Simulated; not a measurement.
# W2Zr2N2, a composed functional: a self-consistent calculation at fixed positions

Program: an electronic-structure code (development build), plane waves with its own PAW datasets. The cell is a known structure type with other elements put in, at an estimated volume. It was generated, and needn't be a real material.

## Input

Lengths are in Å, energies in eV and positions fractional. Keys for the starting density, mixing and convergence are left out.

```yaml
crystal:
  lattice:
    - [1.510106, 2.615576, 0.0]
    - [-1.510106, 2.615576, 0.0]
    - [0.0, 0.0, 9.876853]
  atoms:
    - { symbol: W, position: [0.0, 0.0, 4.0e-05] }
    - { symbol: W, position: [0.0, 0.0, 0.50004] }
    - { symbol: Zr, position: [0.3333, 0.3334, 0.2466] }
    - { symbol: Zr, position: [0.6666, 0.6667, 0.7466] }
    - { symbol: "N", position: [0.6667, 0.6666, 0.098] }
    - { symbol: "N", position: [0.3334, 0.3333, 0.598] }
kpoints:
  mp_grid: { grid: [7, 7, 2], shift: [0.0, 0.0, 0.0] }
magnetization:
  spin_polarized: false
scf:
  occupations: { method: fermi_dirac }
  lower_state_search: "off"
hamiltonian:
  pseudopotentials: { kind: paw }
  xc: { exchange: pbe, correlation: lyp }
basis:
  ecutwfc: 420
```

## Result

- Free energy: -29878.9302 eV per cell, -4979.8217 eV per atom (its zero depends on the PAW datasets)
- Energy extrapolated to zero smearing: -29878.8779 eV per cell
- Valence electrons: 62
- k-points at the start of the run: 32
- Spin: not polarised

Electrons near each atom are the smooth valence density's integral over a sphere (radii in Å: W 1.40, Zr 1.40, N 1.02). The spheres may overlap, only waves up to 11 Å⁻¹ are summed, and the values aren't ionic charges.

| Atom | Electrons |
|---|---|
| W 1 | 13.08 |
| W 2 | 13.08 |
| Zr 3 | 10.46 |
| Zr 4 | 10.46 |
| N 5 | 5.33 |
| N 6 | 5.33 |

Long-wave Fourier components of the smooth valence density, as its integral over the cell times exp(-iG·r), in electrons:

| h k l | d, Å | Re | Im |
|---|---|---|---|
| 0 0 2 | 4.938 | 6.42 | -8.69 |
| 0 1 0 | 2.616 | 4.50 | 0.00 |
| 1 0 0 | 2.616 | 4.50 | 0.00 |
| 1 1 0 | 2.616 | 4.50 | 0.00 |
| 0 1 1 | 2.528 | -5.29 | 3.92 |
| 0 1 -1 | 2.528 | 5.29 | 3.92 |
| 1 0 1 | 2.528 | -5.29 | 3.92 |
| 1 0 -1 | 2.528 | 5.29 | 3.92 |
| 1 1 1 | 2.528 | 5.29 | -3.92 |
| 1 1 -1 | 2.528 | -5.29 | -3.92 |
| 0 0 4 | 2.469 | 15.8 | -2.74 |
| 0 1 2 | 2.311 | 13.5 | 2.67 |
| 0 1 -2 | 2.311 | 13.5 | -2.67 |
| 1 0 2 | 2.311 | 13.5 | 2.67 |

This state isn't known to be the ground state.
